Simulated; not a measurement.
# CuPO4, PBE with spin-orbit coupling: a self-consistent calculation at fixed positions

Program: an electronic-structure code (development build), plane waves with its own PAW datasets. The cell is a known structure type with other elements put in, at an estimated volume. It was generated, and needn't be a real material.

## Input

Lengths are in Å, energies in eV and positions fractional. Keys for the starting density, mixing and convergence are left out.

```yaml
crystal:
  lattice:
    - [-2.38500554, 2.38500554, 3.24557525]
    - [2.38500554, -2.38500554, 3.24557525]
    - [2.38500554, 2.38500554, -3.24557525]
  atoms:
    - { symbol: Cu, position: [0.0, 0.0, 0.0], spin: 1, spin_axis: [0.50953, 0.50953, -0.69337] }
    - { symbol: P, position: [0.25, 0.75, 0.5] }
    - { symbol: O, position: [0.368, 0.3899, 0.4979] }
    - { symbol: O, position: [0.6101, 0.108, 0.9781] }
    - { symbol: O, position: [0.892, 0.8701, 0.5021] }
    - { symbol: O, position: [0.1299, 0.632, 0.0219] }
kpoints:
  mp_grid: { grid: [5, 5, 5], shift: [0.5, 0.5, 0.5] }
magnetization:
  noncollinear: true
  spin_orbit: true
scf:
  occupations: { method: fermi_dirac }
hamiltonian:
  pseudopotentials: { kind: paw_fr }
  xc: pbe
basis:
  ecutwfc: 420
```

## Result

- Free energy: -9645.3238 eV per cell, -1607.5540 eV per atom (its zero depends on the PAW datasets)
- Energy extrapolated to zero smearing: -9645.2590 eV per cell
- Valence electrons: 48
- k-points at the start of the run: 125
- Spin: spinor wavefunctions
- Total spin moment of the cell: about (0.2, 0.2, -1.8) μB

Electrons near each atom are the smooth valence density's integral over a sphere (radii in Å: Cu 1.40, P 1.39, O 0.95). The spheres may overlap, only waves up to 11 Å⁻¹ are summed, and the values aren't ionic charges. The spin moments are the program's own, under a smooth weight round each atom that overlaps its neighbours', so an atom can show some of a neighbour's spin and they needn't add up to the total.

| Atom | Electrons | Spin moment (x, y, z), μB |
|---|---|---|
| Cu 1 | 19.37 | 0.10, 0.10, -0.82 |
| P 2 | 5.86 | 0.01, 0.01, -0.06 |
| O 3 | 5.57 | 0.04, 0.03, -0.28 |
| O 4 | 5.57 | 0.04, 0.04, -0.28 |
| O 5 | 5.57 | 0.03, 0.04, -0.28 |
| O 6 | 5.57 | 0.03, 0.03, -0.28 |

Long-wave Fourier components of the smooth valence density, as its integral over the cell times exp(-iG·r), in electrons:

| h k l | d, Å | Re | Im |
|---|---|---|---|
| 0 1 0 | 3.844 | 15.8 | 3.27 |
| 0 1 -1 | 3.844 | 15.8 | -3.27 |
| 1 0 0 | 3.844 | 15.8 | -3.27 |
| 1 0 -1 | 3.844 | 15.8 | 3.27 |
| 0 0 1 | 3.373 | 13.2 | 0.00 |
| 1 -1 0 | 3.373 | 13.2 | 0.00 |
| 1 1 -1 | 3.246 | 11.9 | 0.00 |
| 1 -1 1 | 2.385 | -0.92 | 0.00 |
| 1 -1 -1 | 2.385 | -0.92 | 0.00 |
| 0 2 -1 | 2.339 | 13.4 | -14.2 |
| 1 1 0 | 2.339 | 13.4 | 14.2 |
| 1 1 -2 | 2.339 | 13.4 | 14.2 |
| 2 0 -1 | 2.339 | 13.4 | -14.2 |
| 0 1 1 | 2.027 | 12.7 | 0.45 |

This state isn't known to be the ground state.
